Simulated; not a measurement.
# InNbF6, BLYP with spin-orbit coupling: a self-consistent calculation at fixed positions

Program: an electronic-structure code (development build), plane waves with its own PAW datasets. The cell is a known structure type with other elements put in, at an estimated volume. It was generated, and needn't be a real material.

## Input

Lengths are in Å, energies in eV and positions fractional. Keys for the starting density, mixing and convergence are left out.

```yaml
crystal:
  lattice:
    - [5.691641, 0.0, 0.0]
    - [-2.84582, 4.929109, 0.0]
    - [0.0, -3.286069, 5.07298]
  atoms:
    - { symbol: In, position: [0.5, 0.0, 0.5] }
    - { symbol: Nb, position: [0.0, 0.0, 0.0], spin: 1, spin_axis: [-0.77635, 0.47405, 0.41539] }
    - { symbol: F, position: [0.3427, 0.4819, 0.2427] }
    - { symbol: F, position: [0.7608, 0.1035, 0.2427] }
    - { symbol: F, position: [0.1392, 0.9, 0.2427] }
    - { symbol: F, position: [0.6573, 0.5181, 0.7573] }
    - { symbol: F, position: [0.2392, 0.8965, 0.7573] }
    - { symbol: F, position: [0.8608, 0.1, 0.7573] }
kpoints:
  mp_grid: { grid: [4, 4, 4], shift: [0.0, 0.0, 0.5] }
magnetization:
  noncollinear: true
  spin_orbit: true
scf:
  occupations: { method: fermi_dirac }
hamiltonian:
  pseudopotentials: { kind: paw_fr }
  xc: blyp
basis:
  ecutwfc: 420
```

## Result

- Free energy: -15051.6727 eV per cell, -1881.4591 eV per atom (its zero depends on the PAW datasets)
- Energy extrapolated to zero smearing: -15051.5705 eV per cell
- Valence electrons: 68
- k-points at the start of the run: 32
- Spin: spinor wavefunctions
- Total spin moment of the cell: about (-1.1, 0.6, 0.0) μB

Electrons near each atom are the smooth valence density's integral over a sphere (radii in Å: In 1.40, Nb 1.40, F 0.96). The spheres may overlap, only waves up to 11 Å⁻¹ are summed, and the values aren't ionic charges. The spin moments are the program's own, under a smooth weight round each atom that overlaps its neighbours', so an atom can show some of a neighbour's spin and they needn't add up to the total.

| Atom | Electrons | Spin moment (x, y, z), μB |
|---|---|---|
| In 1 | 11.28 | -0.03, 0.01, 0.00 |
| Nb 2 | 11.24 | -0.72, 0.36, -0.01 |
| F 3 | 6.70 | -0.06, 0.03, 0.00 |
| F 4 | 6.70 | -0.06, 0.03, 0.00 |
| F 5 | 6.70 | -0.06, 0.03, 0.00 |
| F 6 | 6.70 | -0.06, 0.03, 0.00 |
| F 7 | 6.70 | -0.06, 0.03, 0.00 |
| F 8 | 6.70 | -0.06, 0.03, 0.00 |

Long-wave Fourier components of the smooth valence density, as its integral over the cell times exp(-iG·r), in electrons:

| h k l | d, Å | Re | Im |
|---|---|---|---|
| 0 0 1 | 5.073 | 1.31 | 0.00 |
| 0 1 -1 | 4.689 | 1.48 | 0.00 |
| 1 0 0 | 4.689 | 1.48 | 0.00 |
| 1 -1 0 | 4.689 | 1.48 | 0.00 |
| 0 1 0 | 4.137 | 25.4 | 0.00 |
| 1 0 -1 | 4.137 | 25.4 | 0.00 |
| 1 -1 1 | 4.137 | 25.4 | 0.00 |
| 1 0 1 | 3.012 | 7.63 | 0.00 |
| 1 -1 -1 | 3.012 | 7.63 | 0.00 |
| 0 1 -2 | 3.012 | 7.63 | 0.00 |
| 1 1 -1 | 2.846 | -0.42 | 0.00 |
| 1 -2 1 | 2.846 | -0.42 | 0.00 |
| 2 -1 0 | 2.846 | -0.42 | 0.00 |
| 0 1 1 | 2.590 | -1.96 | 0.00 |

This state isn't known to be the ground state.
